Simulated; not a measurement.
# BaF6Cr, r2SCAN with spin-orbit coupling: a self-consistent calculation at fixed positions

Program: an electronic-structure code (development build), plane waves with its own PAW datasets. The cell matches entry 1525278 of the Crystallography Open Database, at 1.028 times its volume per atom.

## Input

Lengths are in Å, energies in eV and positions fractional. Keys for the starting density, mixing and convergence are left out.

```yaml
crystal:
  lattice:
    - [3.698094, 2.135094, 2.401137]
    - [-3.698094, 2.135094, 2.401137]
    - [0.0, -4.270189, 2.401137]
  atoms:
    - { symbol: Ba, position: [0.5, 0.5, 0.5] }
    - { symbol: F, position: [0.26, 0.897, 0.26] }
    - { symbol: F, position: [0.26, 0.26, 0.897] }
    - { symbol: F, position: [0.897, 0.26, 0.26] }
    - { symbol: F, position: [0.74, 0.103, 0.74] }
    - { symbol: F, position: [0.103, 0.74, 0.74] }
    - { symbol: F, position: [0.74, 0.74, 0.103] }
    - { symbol: Cr, position: [0.0, 0.0, 0.0], spin: 3, spin_axis: [0.75487, 0.43582, 0.49013] }
kpoints:
  mp_grid: { grid: [4, 4, 4], shift: [0.0, 0.0, 0.0] }
magnetization:
  noncollinear: true
  spin_orbit: true
scf:
  occupations: { method: fermi_dirac }
hamiltonian:
  pseudopotentials: { kind: paw_fr }
  xc: r2scan
basis:
  ecutwfc: 500
```

## Result

- Free energy: -14200.5334 eV per cell, -1775.0667 eV per atom (its zero depends on the PAW datasets)
- Energy extrapolated to zero smearing: -14200.5207 eV per cell
- Valence electrons: 66
- k-points at the start of the run: 36
- Spin: spinor wavefunctions
- Total spin moment of the cell: about (1.5, 0.9, 1.0) μB

Electrons near each atom are the smooth valence density's integral over a sphere (radii in Å: Ba 1.40, F 0.96, Cr 1.40). The spheres may overlap, only waves up to 11 Å⁻¹ are summed, and the values aren't ionic charges. The spin moments are the program's own, under a smooth weight round each atom that overlaps its neighbours', so an atom can show some of a neighbour's spin and they needn't add up to the total.

| Atom | Electrons | Spin moment (x, y, z), μB |
|---|---|---|
| Ba 1 | 7.28 | 0.00, 0.00, 0.00 |
| F 2 | 6.74 | 0.12, 0.07, 0.07 |
| F 3 | 6.74 | 0.10, 0.06, 0.06 |
| F 4 | 6.74 | 0.10, 0.06, 0.06 |
| F 5 | 6.74 | 0.12, 0.07, 0.07 |
| F 6 | 6.74 | 0.10, 0.06, 0.06 |
| F 7 | 6.74 | 0.10, 0.06, 0.06 |
| Cr 8 | 14.93 | 1.35, 0.78, 0.88 |

Long-wave Fourier components of the smooth valence density, as its integral over the cell times exp(-iG·r), in electrons:

| h k l | d, Å | Re | Im |
|---|---|---|---|
| 1 0 0 | 4.787 | 13.8 | 0.00 |
| 0 1 0 | 4.787 | 13.9 | 0.00 |
| 0 0 1 | 4.787 | 13.8 | 0.00 |
| 1 -1 0 | 3.698 | 11.2 | 0.00 |
| 1 0 -1 | 3.698 | 11.2 | 0.00 |
| 0 1 -1 | 3.698 | 11.2 | 0.00 |
| 0 1 1 | 3.139 | 14.3 | 0.00 |
| 1 0 1 | 3.139 | 14.2 | 0.00 |
| 1 1 0 | 3.139 | 14.3 | 0.00 |
| 1 -1 -1 | 2.926 | 15.2 | 0.00 |
| 1 -1 1 | 2.926 | 15.1 | 0.00 |
| 1 1 -1 | 2.926 | 15.2 | 0.00 |
| 1 1 1 | 2.401 | -19.1 | 0.00 |
| 2 0 0 | 2.393 | -6.47 | 0.00 |

This state isn't known to be the ground state.
